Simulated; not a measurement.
# K2Cl2O8, PBE: a self-consistent calculation at fixed positions

Program: an electronic-structure code (development build), plane waves with its own PAW datasets. The cell is a known structure type with other elements put in, then strained and with its atoms displaced. It was generated, and needn't be a real material.

## Input

Lengths are in Å, energies in eV and positions fractional. Keys for the starting density, mixing and convergence are left out.

```yaml
crystal:
  lattice:
    - [-3.423185, -0.009128, 3.79543]
    - [0.013488, -7.497486, 0.030549]
    - [3.410015, -0.021508, 3.783376]
  atoms:
    - { symbol: K, position: [0.35466, 0.752571, 0.635678] }
    - { symbol: K, position: [0.654202, 0.250521, 0.344359] }
    - { symbol: Cl, position: [0.857764, 0.745989, 0.15409] }
    - { symbol: Cl, position: [0.167195, 0.243006, 0.846834] }
    - { symbol: O, position: [0.691848, 0.918426, 0.308661] }
    - { symbol: O, position: [0.311778, 0.075605, 0.693513] }
    - { symbol: O, position: [0.704776, 0.567194, 0.315919] }
    - { symbol: O, position: [0.307198, 0.414898, 0.687441] }
    - { symbol: O, position: [0.156416, 0.752044, 0.149162] }
    - { symbol: O, position: [0.187779, 0.244912, 0.175552] }
    - { symbol: O, position: [0.824081, 0.741337, 0.839133] }
    - { symbol: O, position: [0.829677, 0.253641, 0.844454] }
kpoints:
  mp_grid: { grid: [4, 3, 4], shift: [0.0, 0.5, 0.5] }
magnetization:
  spin_polarized: false
scf:
  occupations: { method: fermi_dirac }
  lower_state_search: "off"
hamiltonian:
  pseudopotentials: { kind: paw }
  xc: pbe
basis:
  ecutwfc: 420
```

## Result

- Free energy: -9756.3403 eV per cell, -813.0284 eV per atom (its zero depends on the PAW datasets)
- Energy extrapolated to zero smearing: -9756.3403 eV per cell
- Valence electrons: 80
- k-points at the start of the run: 24
- Spin: not polarised

Electrons near each atom are the smooth valence density's integral over a sphere (radii in Å: K 1.40, Cl 1.28, O 0.95). The spheres may overlap, only waves up to 11 Å⁻¹ are summed, and the values aren't ionic charges.

| Atom | Electrons |
|---|---|
| K 1 | 7.92 |
| K 2 | 7.94 |
| Cl 3 | 8.01 |
| Cl 4 | 7.65 |
| O 5 | 5.55 |
| O 6 | 5.63 |
| O 7 | 5.54 |
| O 8 | 5.60 |
| O 9 | 5.75 |
| O 10 | 5.54 |
| O 11 | 5.61 |
| O 12 | 5.50 |

Long-wave Fourier components of the smooth valence density, as its integral over the cell times exp(-iG·r), in electrons:

| h k l | d, Å | Re | Im |
|---|---|---|---|
| 0 1 0 | 7.497 | -0.06 | -0.42 |
| 1 0 0 | 5.084 | 0.08 | 0.18 |
| 0 0 1 | 5.066 | 0.66 | -0.61 |
| 0 1 1 | 4.213 | 5.63 | 0.08 |
| 1 1 0 | 4.213 | -6.97 | -0.04 |
| 1 -1 0 | 4.202 | 5.80 | -2.60 |
| 0 1 -1 | 4.182 | -5.06 | -0.14 |
| 1 0 1 | 3.789 | 30.0 | -0.60 |
| 0 2 0 | 3.749 | -28.4 | 0.04 |
| 1 0 -1 | 3.417 | -0.94 | 0.96 |
| 1 1 1 | 3.393 | 1.09 | 0.64 |
| 1 -1 1 | 3.371 | -0.75 | -1.08 |
| 1 -1 -1 | 3.113 | 10.4 | -1.56 |
| 1 1 -1 | 3.105 | -10.5 | 1.42 |

This state isn't known to be the ground state.
